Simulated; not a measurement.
# CoV2O6, r2SCAN: a self-consistent calculation at fixed positions

Program: an electronic-structure code (development build), plane waves with its own PAW datasets. The cell matches entry 2002322 of the Crystallography Open Database, at 1.012 times its volume per atom.

## Input

Lengths are in Å, energies in eV and positions fractional. Keys for the starting density, mixing and convergence are left out.

```yaml
crystal:
  lattice:
    - [0.0, 3.521945, 0.0]
    - [4.646397, -1.760972, 0.0]
    - [2.443495, 0.0, -6.187328]
  atoms:
    - { symbol: Co, position: [0.0, 0.0, 0.0] }
    - { symbol: V, position: [0.8148, 0.6126, 0.6554] }
    - { symbol: V, position: [0.2022, 0.3874, 0.3446] }
    - { symbol: O, position: [0.673, 0.308, 0.89] }
    - { symbol: O, position: [0.365, 0.692, 0.11] }
    - { symbol: O, position: [0.978, 0.93, 0.723] }
    - { symbol: O, position: [0.048, 0.07, 0.277] }
    - { symbol: O, position: [0.708, 0.384, 0.436] }
    - { symbol: O, position: [0.324, 0.616, 0.564] }
kpoints:
  mp_grid: { grid: [6, 4, 3], shift: [0.5, 0.5, 0.5] }
magnetization:
  spin_polarized: false
scf:
  occupations: { method: fermi_dirac }
  lower_state_search: "off"
hamiltonian:
  pseudopotentials: { kind: paw }
  xc: r2scan
basis:
  ecutwfc: 500
```

## Result

- Free energy: -14380.0848 eV per cell, -1597.7872 eV per atom (its zero depends on the PAW datasets)
- Energy extrapolated to zero smearing: -14380.0052 eV per cell
- Valence electrons: 79
- k-points at the start of the run: 36
- Spin: not polarised

Electrons near each atom are the smooth valence density's integral over a sphere (radii in Å: Co 1.39, V 1.40, O 0.95). The spheres may overlap, only waves up to 11 Å⁻¹ are summed, and the values aren't ionic charges.

| Atom | Electrons |
|---|---|
| Co 1 | 16.34 |
| V 2 | 14.23 |
| V 3 | 14.23 |
| O 4 | 5.70 |
| O 5 | 5.70 |
| O 6 | 5.72 |
| O 7 | 5.72 |
| O 8 | 5.80 |
| O 9 | 5.80 |

Long-wave Fourier components of the smooth valence density, as the integral over the cell of the density times exp(-iG·r), in electrons:

| h k l | d, Å | Re | Im |
|---|---|---|---|
| 0 0 1 | 6.187 | -0.73 | 0.00 |
| 0 1 1 | 4.377 | 13.8 | 0.00 |
| 0 1 0 | 4.322 | -2.91 | 0.00 |
| 1 0 0 | 3.262 | 19.3 | -0.08 |
| 1 -1 0 | 3.262 | 19.3 | -0.08 |
| 0 1 2 | 3.115 | 28.3 | 0.00 |
| 0 0 2 | 3.094 | 5.76 | 0.00 |
| 1 0 1 | 3.066 | -9.14 | 1.54 |
| 1 -1 -1 | 3.066 | -9.14 | 1.54 |
| 0 1 -1 | 3.055 | 31.5 | 0.00 |
| 1 0 -1 | 2.733 | 21.7 | -0.58 |
| 1 -1 1 | 2.733 | 21.7 | -0.58 |
| 1 -1 -2 | 2.418 | 1.05 | 1.53 |
| 1 0 2 | 2.418 | 1.05 | 1.53 |

This state isn't known to be the ground state. Spin polarisation was switched off, and a magnetic state may lie much lower.
